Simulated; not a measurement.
# N4Cs2Nd2, r2SCAN: a self-consistent calculation at fixed positions

Program: an electronic-structure code (development build), plane waves with its own PAW datasets. The cell is a known structure type with other elements put in, then strained and with its atoms displaced. It was generated, and needn't be a real material.

## Input

Lengths are in Å, energies in eV and positions fractional. Keys for the starting density, mixing and convergence are left out.

```yaml
crystal:
  lattice:
    - [3.691253, -0.03171, -0.060724]
    - [-1.873088, 3.224786, -0.002249]
    - [-0.226888, -0.140698, 13.952578]
  atoms:
    - { symbol: "N", position: [0.328132, 0.6762, 0.43311] }
    - { symbol: "N", position: [0.659028, 0.32917, 0.926293] }
    - { symbol: "N", position: [0.348272, 0.686777, 0.071086] }
    - { symbol: "N", position: [0.679393, 0.355103, 0.570954] }
    - { symbol: Cs, position: [0.675616, 0.334028, 0.241402] }
    - { symbol: Cs, position: [0.350419, 0.670252, 0.754291] }
    - { symbol: Nd, position: [0.995257, 0.987942, 0.493413] }
    - { symbol: Nd, position: [0.984142, 0.003305, 0.995961] }
kpoints:
  mp_grid: { grid: [6, 6, 2], shift: [0.0, 0.5, 0.5] }
magnetization:
  spin_polarized: false
scf:
  occupations: { method: fermi_dirac, width: 0.0131 }
  lower_state_search: standard
hamiltonian:
  pseudopotentials: { kind: paw }
  xc: r2scan
total_charge: 2
basis:
  ecutwfc: 500
```

## Result

- Free energy: -27619.7447 eV per cell, -3452.4681 eV per atom (its zero depends on the PAW datasets)
- Energy extrapolated to zero smearing: -27619.7442 eV per cell
- Valence electrons: 64
- k-points at the start of the run: 36
- Spin: not polarised

Electrons near each atom are the smooth valence density's integral over a sphere (radii in Å: N 1.02, Cs 1.40, Nd 1.40). The spheres may overlap, only waves up to 11 Å⁻¹ are summed, and the values aren't ionic charges.

| Atom | Electrons |
|---|---|
| N 1 | 4.63 |
| N 2 | 4.59 |
| N 3 | 4.56 |
| N 4 | 4.52 |
| Cs 5 | 6.64 |
| Cs 6 | 6.64 |
| Nd 7 | 11.59 |
| Nd 8 | 11.55 |

Long-wave Fourier components of the smooth valence density, as its integral over the cell times exp(-iG·r), in electrons:

| h k l | d, Å | Re | Im |
|---|---|---|---|
| 0 0 1 | 13.945 | 0.58 | -0.01 |
| 0 0 2 | 6.972 | 21.3 | 1.11 |
| 0 0 3 | 4.648 | -1.82 | -0.40 |
| 0 0 4 | 3.486 | 19.8 | 2.47 |
| 1 -1 0 | 3.223 | 3.12 | 0.39 |
| 0 1 0 | 3.208 | 3.50 | 1.01 |
| 1 0 0 | 3.174 | 2.88 | 1.33 |
| 1 -1 -1 | 3.153 | 0.41 | 0.71 |
| 0 1 -1 | 3.141 | 0.87 | -0.50 |
| 1 -1 1 | 3.128 | -0.53 | 1.67 |
| 1 0 -1 | 3.121 | -1.07 | 1.11 |
| 0 1 1 | 3.112 | 0.27 | -1.45 |
| 1 0 1 | 3.070 | -0.67 | 0.14 |
| 1 -1 -2 | 2.946 | 11.1 | -0.48 |

This state isn't known to be the ground state.
